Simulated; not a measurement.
# Cr2Na4F8, PBE: a self-consistent calculation at fixed positions

Program: an electronic-structure code (development build), plane waves with its own PAW datasets. The cell is strained, with displaced atoms. It was generated, and needn't be a real material.

## Input

Lengths are in Å, energies in eV and positions fractional. Keys for the starting density, mixing and convergence are left out.

```yaml
crystal:
  lattice:
    - [3.285582, -0.019485, -0.003626]
    - [-0.055573, 9.387533, -0.004991]
    - [-0.282547, -0.001318, 5.558849]
  atoms:
    - { symbol: Cr, position: [0.032789, 0.02137, 0.969068] }
    - { symbol: Cr, position: [0.044318, 0.497871, 0.47056] }
    - { symbol: Na, position: [0.465785, 0.184764, 0.401037] }
    - { symbol: Na, position: [0.484, 0.68548, 0.077403] }
    - { symbol: Na, position: [0.506349, 0.81318, 0.5642] }
    - { symbol: Na, position: [0.568558, 0.314118, 0.919869] }
    - { symbol: F, position: [0.5261, 0.446806, 0.295693] }
    - { symbol: F, position: [0.438728, 0.950249, 0.227489] }
    - { symbol: F, position: [0.412691, 0.55558, 0.777019] }
    - { symbol: F, position: [0.586641, 0.048916, 0.740425] }
    - { symbol: F, position: [0.997901, 0.18044, 0.097045] }
    - { symbol: F, position: [0.00116, 0.714804, 0.374451] }
    - { symbol: F, position: [0.023957, 0.818971, 0.889907] }
    - { symbol: F, position: [0.969716, 0.30946, 0.639707] }
kpoints:
  mp_grid: { grid: [6, 2, 3], shift: [0.0, 0.5, 0.5] }
magnetization:
  spin_polarized: false
scf:
  occupations: { method: fermi_dirac }
  lower_state_search: "off"
hamiltonian:
  pseudopotentials: { kind: paw }
  xc: pbe
basis:
  ecutwfc: 420
```

## Result

- Free energy: -19174.4804 eV per cell, -1369.6057 eV per atom (its zero depends on the PAW datasets)
- Energy extrapolated to zero smearing: -19174.1597 eV per cell
- Valence electrons: 120
- k-points at the start of the run: 18
- Spin: not polarised

Electrons near each atom are the smooth valence density's integral over a sphere (radii in Å: Cr 1.40, Na 1.40, F 0.96). The spheres may overlap, only waves up to 11 Å⁻¹ are summed, and the values aren't ionic charges.

| Atom | Electrons |
|---|---|
| Cr 1 | 14.51 |
| Cr 2 | 13.54 |
| Na 3 | 8.38 |
| Na 4 | 8.52 |
| Na 5 | 8.49 |
| Na 6 | 8.51 |
| F 7 | 6.75 |
| F 8 | 6.71 |
| F 9 | 6.70 |
| F 10 | 6.73 |
| F 11 | 6.88 |
| F 12 | 6.73 |
| F 13 | 6.74 |
| F 14 | 6.74 |

Long-wave Fourier components of the smooth valence density, as its integral over the cell times exp(-iG·r), in electrons:

| h k l | d, Å | Re | Im |
|---|---|---|---|
| 0 1 0 | 9.387 | 1.78 | -1.33 |
| 0 0 1 | 5.559 | 1.57 | -0.14 |
| 0 1 -1 | 4.785 | 18.2 | -4.46 |
| 0 1 1 | 4.781 | 22.0 | 1.34 |
| 0 2 0 | 4.694 | 2.96 | -1.37 |
| 0 2 -1 | 3.588 | 5.38 | -6.55 |
| 0 2 1 | 3.584 | -5.64 | -4.48 |
| 1 0 0 | 3.281 | -5.52 | -4.83 |
| 0 3 0 | 3.129 | -2.17 | -6.25 |
| 1 -1 0 | 3.109 | -4.56 | 3.12 |
| 1 1 0 | 3.086 | 7.50 | -0.39 |
| 1 0 -1 | 2.892 | 6.05 | -1.91 |
| 0 0 2 | 2.779 | 12.2 | 11.1 |
| 1 -1 -1 | 2.772 | 34.9 | -1.20 |

This state isn't known to be the ground state.
